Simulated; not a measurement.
# TiPt3, PBE: a self-consistent calculation at fixed positions

Program: an electronic-structure code (development build), plane waves with its own PAW datasets. The cell is strained, with displaced atoms. It was generated, and needn't be a real material.

## Input

Lengths are in Å, energies in eV and positions fractional. Keys for the starting density, mixing and convergence are left out.

```yaml
crystal:
  lattice:
    - [3.955243, 0.010243, 0.060188]
    - [0.010243, 3.798196, -0.087771]
    - [0.060188, -0.087771, 3.750183]
  atoms:
    - { symbol: Ti, position: [0.046892, 0.990708, 0.951746] }
    - { symbol: Pt, position: [0.062874, 0.498754, 0.602903] }
    - { symbol: Pt, position: [0.554378, 0.926009, 0.516515] }
    - { symbol: Pt, position: [0.487659, 0.453196, 0.080898] }
kpoints:
  mp_grid: { grid: [5, 5, 5], shift: [0.0, 0.0, 0.5] }
magnetization:
  spin_polarized: false
scf:
  occupations: { method: fermi_dirac }
  lower_state_search: "off"
hamiltonian:
  pseudopotentials: { kind: paw }
  xc: pbe
basis:
  ecutwfc: 420
```

## Result

- Free energy: -40069.3098 eV per cell, -10017.3275 eV per atom (its zero depends on the PAW datasets)
- Energy extrapolated to zero smearing: -40069.2914 eV per cell
- Valence electrons: 66
- k-points at the start of the run: 63
- Spin: not polarised

Electrons near each atom are the smooth valence density's integral over a sphere (radii in Å: Ti 1.40, Pt 1.40). The spheres may overlap, only waves up to 11 Å⁻¹ are summed, and the values aren't ionic charges.

| Atom | Electrons |
|---|---|
| Ti 1 | 11.72 |
| Pt 2 | 17.60 |
| Pt 3 | 17.47 |
| Pt 4 | 17.51 |

Long-wave Fourier components of the smooth valence density, as its integral over the cell times exp(-iG·r), in electrons:

| h k l | d, Å | Re | Im |
|---|---|---|---|
| 1 0 0 | 3.954 | -5.14 | -4.24 |
| 0 1 0 | 3.795 | -5.22 | 2.44 |
| 0 0 1 | 3.746 | -3.65 | 5.43 |
| 1 0 1 | 2.763 | 1.71 | 8.59 |
| 1 1 0 | 2.747 | -3.26 | 4.59 |
| 0 1 -1 | 2.730 | -0.83 | -8.10 |
| 1 -1 0 | 2.729 | 0.03 | 6.54 |
| 1 0 -1 | 2.678 | -2.55 | -13.9 |
| 0 1 1 | 2.606 | -4.45 | -4.61 |
| 1 -1 1 | 2.266 | 20.0 | -18.3 |
| 1 1 -1 | 2.228 | 24.2 | 6.66 |
| 1 1 1 | 2.203 | 24.0 | -6.90 |
| 1 -1 -1 | 2.150 | 23.4 | -4.02 |
| 2 0 0 | 1.977 | 19.3 | -10.0 |

This state isn't known to be the ground state.
